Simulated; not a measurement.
# ZrSn, a composed functional: a self-consistent calculation at fixed positions

Program: an electronic-structure code (development build), plane waves with its own PAW datasets. The system is an isolated atom, molecule or cluster in a periodic box.

## Input

Lengths are in Å, energies in eV and positions fractional. Keys for the starting density, mixing and convergence are left out.

```yaml
crystal:
  lattice:
    - [12.885853, 0.0, 0.0]
    - [0.0, 12.885853, 0.0]
    - [0.0, 0.0, 12.885853]
  atoms:
    - { symbol: Zr, position: [0.5, 0.5, 0.305988787], spin: 2.0 }
    - { symbol: Sn, position: [0.5, 0.5, 0.694011213], spin: -2.0 }
kpoints:
  mp_grid: { grid: [1, 1, 1], shift: [0.0, 0.0, 0.0] }
magnetization:
  spin_polarized: true
scf:
  occupations: { method: gaussian, width: 0.1563 }
hamiltonian:
  pseudopotentials: { kind: paw }
  xc: { exchange: { slater: 0.24, b88: 0.76 }, correlation: vwn5 }
basis:
  ecutwfc: 420
```

## Result

- Free energy: -10244.3702 eV per cell, -5122.1851 eV per atom (its zero depends on the PAW datasets)
- Energy extrapolated to zero smearing: -10244.2954 eV per cell
- Valence electrons: 26
- k-points at the start of the run: 1 (the crystal's symmetry wasn't imposed)
- Spin: collinear
- Total spin moment of the cell: about 1.2 μB

Electrons near each atom are the smooth valence density's integral over a sphere (radii in Å: Zr 1.40, Sn 1.40). The spheres may overlap, only waves up to 11 Å⁻¹ are summed, and the values aren't ionic charges. The spin moments are the program's own, from other spheres that don't overlap.

| Atom | Electrons | Spin moment, μB |
|---|---|---|
| Zr 1 | 9.87 | 2.90 |
| Sn 2 | 11.99 | -1.65 |

Long-wave Fourier components of the smooth valence density, as its integral over the cell times exp(-iG·r), in electrons:

| h k l | d, Å | Re | Im |
|---|---|---|---|
| 0 0 1 | 12.886 | -8.63 | 2.13 |
| 0 1 0 | 12.886 | -24.9 | 0.00 |
| 1 0 0 | 12.886 | -24.9 | 0.00 |
| 0 1 1 | 9.112 | 8.26 | -2.13 |
| 0 1 -1 | 9.112 | 8.26 | 2.13 |
| 1 0 1 | 9.112 | 8.26 | -2.13 |
| 1 0 -1 | 9.112 | 8.27 | 2.13 |
| 1 1 0 | 9.112 | 23.8 | 0.00 |
| 1 -1 0 | 9.112 | 23.8 | 0.00 |
| 1 1 1 | 7.440 | -7.93 | 2.12 |
| 1 1 -1 | 7.440 | -7.92 | -2.13 |
| 1 -1 1 | 7.440 | -7.93 | 2.12 |
| 1 -1 -1 | 7.440 | -7.92 | -2.13 |
| 0 0 2 | 6.443 | -16.7 | -1.47 |

This state isn't known to be the ground state.
